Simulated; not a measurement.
# Cu4Rb4O4, PBE +U: a self-consistent calculation at fixed positions

Program: an electronic-structure code (development build), plane waves with its own PAW datasets. The cell matches entry 1536955 of the Crystallography Open Database, at 0.966 times its volume per atom.

## Input

Lengths are in Å, energies in eV and positions fractional. Keys for the starting density, mixing and convergence are left out.

```yaml
crystal:
  lattice:
    - [-4.71506503, 4.71506503, 2.87223121]
    - [4.71506503, -4.71506503, 2.87223121]
    - [4.71506503, 4.71506503, -2.87223121]
  atoms:
    - { symbol: Cu, position: [0.1354, 0.1354, 0.2708] }
    - { symbol: Cu, position: [0.1354, 0.8646, 0.0] }
    - { symbol: Cu, position: [0.8646, 0.8646, 0.7292] }
    - { symbol: Cu, position: [0.8646, 0.1354, 0.0] }
    - { symbol: Rb, position: [0.1923, 0.5, 0.6923] }
    - { symbol: Rb, position: [0.5, 0.8077, 0.3077] }
    - { symbol: Rb, position: [0.8077, 0.5, 0.3077] }
    - { symbol: Rb, position: [0.5, 0.1923, 0.6923] }
    - { symbol: O, position: [0.0, 0.2697, 0.2697] }
    - { symbol: O, position: [0.2697, 0.0, 0.2697] }
    - { symbol: O, position: [0.0, 0.7303, 0.7303] }
    - { symbol: O, position: [0.7303, 0.0, 0.7303] }
kpoints:
  mp_grid: { grid: [4, 4, 3], shift: [0.5, 0.5, 0.5] }
magnetization:
  spin_polarized: false
scf:
  occupations: { method: fermi_dirac }
hamiltonian:
  pseudopotentials: { kind: paw }
  xc: pbe
  hubbard:
    projectors: all-electron-ortho-atomic
    sites: [{ species: Cu, l: d, u_eff: 3.46 }]
basis:
  ecutwfc: 420
```

## Result

- Free energy: -41839.0972 eV per cell, -3486.5914 eV per atom (its zero depends on the PAW datasets)
- Energy extrapolated to zero smearing: -41839.0971 eV per cell
- Valence electrons: 136
- k-points at the start of the run: 16
- Spin: not polarised

Electrons near each atom are the smooth valence density's integral over a sphere (radii in Å: Cu 1.40, Rb 1.40, O 0.95). The spheres may overlap, only waves up to 11 Å⁻¹ are summed, and the values aren't ionic charges.

| Atom | Electrons |
|---|---|
| Cu 1 | 19.38 |
| Cu 2 | 19.38 |
| Cu 3 | 19.38 |
| Cu 4 | 19.38 |
| Rb 5 | 7.48 |
| Rb 6 | 7.48 |
| Rb 7 | 7.48 |
| Rb 8 | 7.48 |
| O 9 | 5.69 |
| O 10 | 5.69 |
| O 11 | 5.69 |
| O 12 | 5.69 |

Eigenvalues of the Hubbard occupation matrices (for one spin):

- Cu 1 3d: 0.86 0.99 1.00 1.00 1.00
- Cu 2 3d: 0.86 0.99 1.00 1.00 1.00
- Cu 3 3d: 0.86 0.99 1.00 1.00 1.00
- Cu 4 3d: 0.86 0.99 1.00 1.00 1.00

Long-wave Fourier components of the smooth valence density, as the integral over the cell of the density times exp(-iG·r), in electrons:

| h k l | d, Å | Re | Im |
|---|---|---|---|
| 0 0 1 | 6.668 | 17.6 | 0.00 |
| 1 -1 0 | 6.668 | 17.6 | 0.00 |
| 0 1 0 | 4.906 | 46.3 | 0.00 |
| 0 1 -1 | 4.906 | 46.3 | 0.00 |
| 1 0 0 | 4.906 | 46.3 | 0.00 |
| 1 0 -1 | 4.906 | 46.3 | 0.00 |
| 1 -1 1 | 4.715 | -5.37 | 0.00 |
| 1 -1 -1 | 4.715 | -5.37 | 0.00 |
| 0 1 1 | 3.400 | -5.21 | 0.00 |
| 0 1 -2 | 3.400 | -5.21 | 0.00 |
| 1 0 1 | 3.400 | -5.21 | 0.00 |
| 1 0 -2 | 3.400 | -5.21 | 0.00 |
| 1 -2 0 | 3.400 | -5.21 | 0.00 |
| 1 -2 1 | 3.400 | -5.21 | 0.00 |

This state isn't known to be the ground state.
